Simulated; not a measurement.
# Rh2Te4, PBE: a self-consistent calculation at fixed positions

Program: an electronic-structure code (development build), plane waves with its own PAW datasets. The cell is a known structure type with other elements put in, at an estimated volume. It was generated, and needn't be a real material.

## Input

Lengths are in Å, energies in eV and positions fractional. Keys for the starting density, mixing and convergence are left out.

```yaml
crystal:
  lattice:
    - [5.261863, 0.0, 0.0]
    - [0.0, 6.36843, 0.0]
    - [0.0, 0.0, 3.98933]
  atoms:
    - { symbol: Rh, position: [0.0, 0.0, 0.0] }
    - { symbol: Rh, position: [0.5, 0.5, 0.5] }
    - { symbol: Te, position: [0.2181, 0.3676, 0.0] }
    - { symbol: Te, position: [0.7819, 0.6324, 0.0] }
    - { symbol: Te, position: [0.7181, 0.1324, 0.5] }
    - { symbol: Te, position: [0.2819, 0.8676, 0.5] }
kpoints:
  mp_grid: { grid: [4, 3, 5], shift: [0.5, 0.5, 0.5] }
magnetization:
  spin_polarized: false
scf:
  occupations: { method: fermi_dirac, width: 0.0191 }
  lower_state_search: "off"
hamiltonian:
  pseudopotentials: { kind: paw }
  xc: pbe
basis:
  ecutwfc: 420
```

## Result

- Free energy: -40727.3965 eV per cell, -6787.8994 eV per atom (its zero depends on the PAW datasets)
- Energy extrapolated to zero smearing: -40727.3907 eV per cell
- Valence electrons: 98
- k-points at the start of the run: 12
- Spin: not polarised

Electrons near each atom are the smooth valence density's integral over a sphere (radii in Å: Rh 1.40, Te 1.40). The spheres may overlap, only waves up to 11 Å⁻¹ are summed, and the values aren't ionic charges.

| Atom | Electrons |
|---|---|
| Rh 1 | 16.55 |
| Rh 2 | 16.55 |
| Te 3 | 14.20 |
| Te 4 | 14.20 |
| Te 5 | 14.20 |
| Te 6 | 14.20 |

Long-wave Fourier components of the smooth valence density, as the integral over the cell of the density times exp(-iG·r), in electrons:

| h k l | d, Å | Re | Im |
|---|---|---|---|
| 1 1 0 | 4.056 | 20.0 | 0.00 |
| 1 -1 0 | 4.056 | 20.0 | 0.00 |
| 0 1 1 | 3.381 | -4.16 | 0.00 |
| 0 1 -1 | 3.381 | -4.16 | 0.00 |
| 0 2 0 | 3.184 | 19.0 | 0.00 |
| 1 0 1 | 3.179 | 30.3 | 0.00 |
| 1 0 -1 | 3.179 | 30.3 | 0.00 |
| 1 1 1 | 2.844 | -25.8 | 0.00 |
| 1 1 -1 | 2.844 | -25.8 | 0.00 |
| 1 -1 1 | 2.844 | 25.8 | 0.00 |
| 1 -1 -1 | 2.844 | 25.8 | 0.00 |
| 1 2 0 | 2.724 | 33.4 | 0.00 |
| 1 -2 0 | 2.724 | -33.4 | 0.00 |
| 2 0 0 | 2.631 | -11.6 | 0.00 |

This state isn't known to be the ground state.
